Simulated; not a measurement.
# Er, a composed functional: a self-consistent calculation at fixed positions

Program: an electronic-structure code (development build), plane waves with its own PAW datasets. The system is an isolated atom, molecule or cluster in a periodic box.

## Input

Lengths are in Å, energies in eV and positions fractional. Keys for the starting density, mixing and convergence are left out.

```yaml
crystal:
  lattice:
    - [11.029685, 0.0, 0.0]
    - [0.0, 10.636927, 0.0]
    - [0.0, 0.0, 10.990431]
  atoms:
    - { symbol: Er, position: [0.5, 0.5, 0.5], spin: 3.0 }
kpoints:
  mp_grid: { grid: [1, 1, 1], shift: [0.0, 0.0, 0.0] }
magnetization:
  spin_polarized: true
scf:
  occupations: { method: gaussian, width: 0.084 }
hamiltonian:
  pseudopotentials: { kind: paw }
  xc: { exchange: r2scan, correlation: pbesol }
basis:
  ecutwfc: 500
total_charge: 1
```

## Result

- Free energy: -12103.7154 eV per cell, -12103.7154 eV per atom (its zero depends on the PAW datasets)
- Energy extrapolated to zero smearing: -12103.7154 eV per cell
- Valence electrons: 21
- k-points at the start of the run: 1 (the crystal's symmetry wasn't imposed)
- Spin: collinear
- Total spin moment of the cell: about 3.0 μB

Electrons near each atom are the smooth valence density's integral over a sphere (radii in Å: Er 1.40). The spheres may overlap, only waves up to 11 Å⁻¹ are summed, and the values aren't ionic charges. The spin moments are the program's own, from other spheres that don't overlap.

| Atom | Electrons | Spin moment, μB |
|---|---|---|
| Er 1 | 19.82 | 3.00 |

Long-wave Fourier components of the smooth valence density, as its integral over the cell times exp(-iG·r), in electrons:

| h k l | d, Å | Re | Im |
|---|---|---|---|
| 1 0 0 | 11.030 | -20.3 | 0.00 |
| 0 0 1 | 10.990 | -20.3 | 0.00 |
| 0 1 0 | 10.637 | -20.3 | 0.00 |
| 1 0 1 | 7.785 | 19.7 | 0.00 |
| 1 0 -1 | 7.785 | 19.7 | 0.00 |
| 1 1 0 | 7.657 | 19.7 | 0.00 |
| 1 -1 0 | 7.657 | 19.7 | 0.00 |
| 0 1 1 | 7.643 | 19.7 | 0.00 |
| 0 1 -1 | 7.643 | 19.7 | 0.00 |
| 1 1 1 | 6.282 | -19.1 | 0.00 |
| 1 1 -1 | 6.282 | -19.1 | 0.00 |
| 1 -1 1 | 6.282 | -19.1 | 0.00 |
| 1 -1 -1 | 6.282 | -19.1 | 0.00 |
| 2 0 0 | 5.515 | 18.6 | 0.00 |

This state isn't known to be the ground state.
